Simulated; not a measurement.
# Br10Re4, PBE: a self-consistent calculation at fixed positions

Program: an electronic-structure code (development build), plane waves with its own PAW datasets. The cell is a slab in vacuum. It was generated, and needn't be a real material.

## Input

Lengths are in Å, energies in eV and positions fractional. Keys for the starting density, mixing and convergence are left out.

```yaml
crystal:
  lattice:
    - [7.289464, 0.0, 0.0]
    - [-0.093769, -13.5514, 0.0]
    - [0.0, 0.0, 20.33453312]
  atoms:
    - { symbol: Br, position: [0.347284, 0.908168, 0.43991385] }
    - { symbol: Br, position: [0.662961, 0.155793, 0.49350853] }
    - { symbol: Br, position: [0.851858, 0.949229, 0.43352946] }
    - { symbol: Br, position: [0.165273, 0.119701, 0.50459254] }
    - { symbol: Re, position: [0.926086, 0.245859, 0.5824166] }
    - { symbol: Re, position: [0.078097, 0.909664, 0.55241249] }
    - { symbol: Re, position: [0.4336, 0.701174, 0.48720645] }
    - { symbol: Re, position: [0.580958, 0.365602, 0.44946459] }
    - { symbol: Br, position: [0.341507, 0.341251, 0.56425112] }
    - { symbol: Br, position: [0.693435, 0.805788, 0.56483894] }
    - { symbol: Br, position: [0.038141, 0.711248, 0.47858369] }
    - { symbol: Br, position: [0.968481, 0.345994, 0.45090827] }
    - { symbol: Br, position: [0.688403, 0.547115, 0.52103609] }
    - { symbol: Br, position: [0.310751, 0.515231, 0.4175834] }
kpoints:
  mp_grid: { grid: [3, 2, 1], shift: [0.0, 0.5, 0.0] }
magnetization:
  spin_polarized: false
scf:
  occupations: { method: fermi_dirac }
hamiltonian:
  pseudopotentials: { kind: paw }
  xc: pbe
basis:
  ecutwfc: 420
```

## Result

- Free energy: -71281.1650 eV per cell, -5091.5118 eV per atom (its zero depends on the PAW datasets)
- Energy extrapolated to zero smearing: -71280.5312 eV per cell
- Valence electrons: 130
- k-points at the start of the run: 3
- Spin: not polarised

Electrons near each atom are the smooth valence density's integral over a sphere (radii in Å: Br 1.40, Re 1.40). The spheres may overlap, only waves up to 11 Å⁻¹ are summed, and the values aren't ionic charges.

| Atom | Electrons |
|---|---|
| Br 1 | 5.86 |
| Br 2 | 5.87 |
| Br 3 | 5.88 |
| Br 4 | 5.86 |
| Re 5 | 12.92 |
| Re 6 | 12.87 |
| Re 7 | 12.86 |
| Re 8 | 12.89 |
| Br 9 | 5.90 |
| Br 10 | 5.92 |
| Br 11 | 5.88 |
| Br 12 | 5.90 |
| Br 13 | 5.89 |
| Br 14 | 5.90 |

Long-wave Fourier components of the smooth valence density, as its integral over the cell times exp(-iG·r), in electrons:

| h k l | d, Å | Re | Im |
|---|---|---|---|
| 0 0 1 | 20.334 | -121 | 0.68 |
| 0 1 0 | 13.551 | -0.62 | -3.73 |
| 0 1 1 | 11.277 | 3.92 | 8.07 |
| 0 1 -1 | 11.277 | -2.89 | -3.69 |
| 0 0 2 | 10.167 | 95.6 | -0.68 |
| 0 1 2 | 8.133 | -5.46 | -8.63 |
| 0 1 -2 | 8.133 | 4.78 | 12.3 |
| 1 0 0 | 7.289 | 1.73 | 0.95 |
| 1 0 1 | 6.862 | -2.87 | 9.19 |
| 1 0 -1 | 6.862 | 1.77 | -10.6 |
| 0 0 3 | 6.778 | -62.3 | -0.39 |
| 0 2 0 | 6.776 | -17.8 | 21.5 |
| 1 -1 0 | 6.438 | 10.1 | 4.32 |
| 0 2 1 | 6.428 | 17.7 | -28.1 |

This state isn't known to be the ground state.
